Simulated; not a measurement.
# HoRh3B, r2SCAN: a self-consistent calculation at fixed positions

Program: an electronic-structure code (development build), plane waves with its own PAW datasets. The cell matches entry 1511183 of the Crystallography Open Database, at 1.018 times its volume per atom.

## Input

Lengths are in Å, energies in eV and positions fractional. Keys for the starting density, mixing and convergence are left out.

```yaml
crystal:
  lattice:
    - [4.17632099, 0.0, 0.0]
    - [0.0, 4.17632099, 0.0]
    - [0.0, 0.0, 4.17632099]
  atoms:
    - { symbol: Ho, position: [0.0, 0.0, 0.0] }
    - { symbol: Rh, position: [0.0, 0.5, 0.5] }
    - { symbol: Rh, position: [0.5, 0.0, 0.5] }
    - { symbol: Rh, position: [0.5, 0.5, 0.0] }
    - { symbol: B, position: [0.5, 0.5, 0.5] }
kpoints:
  mp_grid: { grid: [4, 4, 4], shift: [0.5, 0.5, 0.5] }
magnetization:
  spin_polarized: false
scf:
  occupations: { method: gaussian, width: 0.1672 }
  lower_state_search: standard
hamiltonian:
  pseudopotentials: { kind: paw }
  xc: r2scan
basis:
  ecutwfc: 500
```

## Result

- Free energy: -30733.8221 eV per cell, -6146.7644 eV per atom (its zero depends on the PAW datasets)
- Energy extrapolated to zero smearing: -30733.6877 eV per cell
- Valence electrons: 75
- k-points at the start of the run: 32 (the crystal's symmetry wasn't imposed)
- Spin: not polarised

Electrons near each atom are the smooth valence density's integral over a sphere (radii in Å: Ho 1.40, Rh 1.40, B 1.15). The spheres may overlap, only waves up to 11 Å⁻¹ are summed, and the values aren't ionic charges.

| Atom | Electrons |
|---|---|
| Ho 1 | 19.00 |
| Rh 2 | 16.50 |
| Rh 3 | 16.50 |
| Rh 4 | 16.50 |
| B 5 | 3.45 |

Long-wave Fourier components of the smooth valence density, as its integral over the cell times exp(-iG·r), in electrons:

| h k l | d, Å | Re | Im |
|---|---|---|---|
| 0 0 1 | 4.176 | 1.03 | 0.00 |
| 0 1 0 | 4.176 | 1.03 | 0.00 |
| 1 0 0 | 4.176 | 1.03 | 0.00 |
| 0 1 1 | 2.953 | 4.06 | 0.00 |
| 0 1 -1 | 2.953 | 4.06 | 0.00 |
| 1 0 1 | 2.953 | 4.06 | 0.00 |
| 1 0 -1 | 2.953 | 4.06 | 0.00 |
| 1 1 0 | 2.953 | 4.06 | 0.00 |
| 1 -1 0 | 2.953 | 4.06 | 0.00 |
| 1 1 1 | 2.411 | 36.2 | 0.00 |
| 1 1 -1 | 2.411 | 36.2 | 0.00 |
| 1 -1 1 | 2.411 | 36.2 | 0.00 |
| 1 -1 -1 | 2.411 | 36.2 | 0.00 |
| 0 0 2 | 2.088 | 31.7 | 0.00 |

This state isn't known to be the ground state.
